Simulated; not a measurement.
# CdAg3, a composed functional: a self-consistent calculation at fixed positions

Program: an electronic-structure code (development build), plane waves with its own PAW datasets. The cell is a known structure type with other elements put in, at an estimated volume. It was generated, and needn't be a real material.

## Input

Lengths are in Å, energies in eV and positions fractional. Keys for the starting density, mixing and convergence are left out.

```yaml
crystal:
  lattice:
    - [4.179479, 0.0, 0.0]
    - [0.0, 4.179479, 0.0]
    - [0.0, 0.0, 4.179479]
  atoms:
    - { symbol: Cd, position: [0.0, 0.0, 0.0] }
    - { symbol: Ag, position: [0.0, 0.5, 0.5] }
    - { symbol: Ag, position: [0.5, 0.0, 0.5] }
    - { symbol: Ag, position: [0.5, 0.5, 0.0] }
kpoints:
  mp_grid: { grid: [4, 4, 4], shift: [0.0, 0.0, 0.0] }
magnetization:
  spin_polarized: false
scf:
  occupations: { method: fermi_dirac }
  lower_state_search: "off"
hamiltonian:
  pseudopotentials: { kind: paw }
  xc:
    exchange: { pbe: { weight: 1.0, kappa: 0.513, mu: 0.2671 } }
    correlation: { pbe: { weight: 1.0, beta: 0.0481 } }
basis:
  ecutwfc: 420
```

## Result

- Free energy: -31157.1963 eV per cell, -7789.2991 eV per atom (its zero depends on the PAW datasets)
- Energy extrapolated to zero smearing: -31157.1768 eV per cell
- Valence electrons: 77
- k-points at the start of the run: 10
- Spin: not polarised

Electrons near each atom are the smooth valence density's integral over a sphere (radii in Å: Cd 1.40, Ag 1.40). The spheres may overlap, only waves up to 11 Å⁻¹ are summed, and the values aren't ionic charges.

| Atom | Electrons |
|---|---|
| Cd 1 | 18.80 |
| Ag 2 | 18.08 |
| Ag 3 | 18.08 |
| Ag 4 | 18.08 |

Long-wave Fourier components of the smooth valence density, as its integral over the cell times exp(-iG·r), in electrons:

| h k l | d, Å | Re | Im |
|---|---|---|---|
| 0 0 1 | 4.179 | 0.80 | 0.00 |
| 0 1 0 | 4.179 | 0.80 | 0.00 |
| 1 0 0 | 4.179 | 0.80 | 0.00 |
| 0 1 1 | 2.955 | 0.84 | 0.00 |
| 0 1 -1 | 2.955 | 0.84 | 0.00 |
| 1 0 1 | 2.955 | 0.84 | 0.00 |
| 1 0 -1 | 2.955 | 0.84 | 0.00 |
| 1 1 0 | 2.955 | 0.84 | 0.00 |
| 1 -1 0 | 2.955 | 0.84 | 0.00 |
| 1 1 1 | 2.413 | 42.6 | 0.00 |
| 1 1 -1 | 2.413 | 42.6 | 0.00 |
| 1 -1 1 | 2.413 | 42.6 | 0.00 |
| 1 -1 -1 | 2.413 | 42.6 | 0.00 |
| 0 0 2 | 2.090 | 36.3 | 0.00 |

This state isn't known to be the ground state.
